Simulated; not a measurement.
# Cs2La2F3B, r2SCAN: a self-consistent calculation at fixed positions

Program: an electronic-structure code (development build), plane waves with its own PAW datasets. The cell is a crystal's, with a point defect. It was generated, and needn't be a real material.

## Input

Lengths are in Å, energies in eV and positions fractional. Keys for the starting density, mixing and convergence are left out.

```yaml
crystal:
  lattice:
    - [5.888621, 3.402524, 0.003383]
    - [-1.962975, 3.402699, -0.004946]
    - [1.969894, 1.128601, 6.627503]
  atoms:
    - { symbol: Cs, position: [0.990176, 0.031983, 0.997323] }
    - { symbol: Cs, position: [0.494255, 0.525458, 0.998162] }
    - { symbol: La, position: [0.997396, 0.472692, 0.495459] }
    - { symbol: La, position: [0.505891, 0.990971, 0.494203] }
    - { symbol: F, position: [0.260814, 0.515511, 0.702486] }
    - { symbol: F, position: [0.759463, 0.993558, 0.718119] }
    - { symbol: B, position: [0.238398, 0.980602, 0.275793] }
    - { symbol: F, position: [0.724225, 0.503502, 0.279412] }
kpoints:
  mp_grid: { grid: [3, 5, 3], shift: [0.0, 0.5, 0.5] }
magnetization:
  spin_polarized: false
scf:
  occupations: { method: fermi_dirac, width: 0.0954 }
  lower_state_search: "off"
hamiltonian:
  pseudopotentials: { kind: paw }
  xc: r2scan
basis:
  ecutwfc: 500
```

## Result

- Free energy: -26492.2425 eV per cell, -3311.5303 eV per atom (its zero depends on the PAW datasets)
- Energy extrapolated to zero smearing: -26492.1735 eV per cell
- Valence electrons: 64
- k-points at the start of the run: 23
- Spin: not polarised

Electrons near each atom are the smooth valence density's integral over a sphere (radii in Å: Cs 1.40, La 1.40, F 0.96, B 1.15). The spheres may overlap, only waves up to 11 Å⁻¹ are summed, and the values aren't ionic charges.

| Atom | Electrons |
|---|---|
| Cs 1 | 6.75 |
| Cs 2 | 6.78 |
| La 3 | 8.24 |
| La 4 | 8.21 |
| F 5 | 6.72 |
| F 6 | 6.73 |
| B 7 | 2.54 |
| F 8 | 6.73 |

Long-wave Fourier components of the smooth valence density, as its integral over the cell times exp(-iG·r), in electrons:

| h k l | d, Å | Re | Im |
|---|---|---|---|
| 0 0 1 | 6.626 | -8.33 | 3.18 |
| 1 0 0 | 6.433 | -0.93 | 4.36 |
| 1 0 1 | 5.615 | 3.53 | 0.62 |
| 1 0 -1 | 4.011 | -3.46 | -1.05 |
| 0 1 0 | 3.928 | -3.85 | 0.40 |
| 1 0 2 | 3.434 | -1.59 | -4.20 |
| 0 1 -1 | 3.383 | 1.54 | -4.02 |
| 0 1 1 | 3.375 | 0.67 | 4.19 |
| 1 1 0 | 3.355 | 0.14 | 2.17 |
| 2 0 1 | 3.352 | -1.43 | -3.46 |
| 1 -1 0 | 3.350 | -0.83 | 6.95 |
| 0 0 2 | 3.313 | -0.62 | -1.86 |
| 1 -1 1 | 3.220 | -2.91 | -1.16 |
| 1 1 1 | 3.218 | -3.01 | -1.05 |

This state isn't known to be the ground state.
